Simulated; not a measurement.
# Hg2, a composed functional: a self-consistent calculation at fixed positions

Program: an electronic-structure code (development build), plane waves with its own PAW datasets. The cell is a known structure type with other elements put in, then strained and with its atoms displaced. It was generated, and needn't be a real material.

## Input

Lengths are in Å, energies in eV and positions fractional. Keys for the starting density, mixing and convergence are left out.

```yaml
crystal:
  lattice:
    - [1.531929, 2.682444, -0.025495]
    - [-1.565788, 2.701992, -0.01721]
    - [-0.015625, -0.046497, 5.796731]
  atoms:
    - { symbol: Hg, position: [0.345958, 0.330549, 0.22005] }
    - { symbol: Hg, position: [0.616685, 0.701628, 0.736837] }
kpoints:
  mp_grid: { grid: [7, 7, 3], shift: [0.5, 0.5, 0.0] }
magnetization:
  spin_polarized: false
scf:
  occupations: { method: fermi_dirac }
  lower_state_search: "off"
hamiltonian:
  pseudopotentials: { kind: paw }
  xc: { exchange: r2scan, correlation: pbe }
basis:
  ecutwfc: 500
```

## Result

- Free energy: -27651.9366 eV per cell, -13825.9683 eV per atom (its zero depends on the PAW datasets)
- Energy extrapolated to zero smearing: -27651.9216 eV per cell
- Valence electrons: 40
- k-points at the start of the run: 74
- Spin: not polarised

Electrons near each atom are the smooth valence density's integral over a sphere (radii in Å: Hg 1.40). The spheres may overlap, only waves up to 11 Å⁻¹ are summed, and the values aren't ionic charges.

| Atom | Electrons |
|---|---|
| Hg 1 | 18.54 |
| Hg 2 | 18.54 |

Long-wave Fourier components of the smooth valence density, as its integral over the cell times exp(-iG·r), in electrons:

| h k l | d, Å | Re | Im |
|---|---|---|---|
| 0 0 1 | 5.796 | 1.81 | 0.25 |
| 0 0 2 | 2.898 | -23.3 | -6.48 |
| 0 1 0 | 2.700 | -8.90 | 0.90 |
| 1 1 0 | 2.692 | -9.77 | -0.16 |
| 1 0 0 | 2.670 | -14.7 | -1.74 |
| 1 1 -1 | 2.456 | -18.9 | 2.26 |
| 0 1 -1 | 2.450 | 17.9 | -4.31 |
| 0 1 1 | 2.444 | -19.2 | -0.66 |
| 1 0 -1 | 2.437 | 14.6 | -0.26 |
| 1 1 1 | 2.427 | 17.6 | 2.69 |
| 1 0 1 | 2.414 | -15.3 | -3.96 |
| 1 1 -2 | 1.988 | 4.98 | -1.30 |
| 0 1 -2 | 1.978 | 6.98 | -2.72 |
| 1 0 -2 | 1.976 | 11.1 | -1.72 |

This state isn't known to be the ground state.
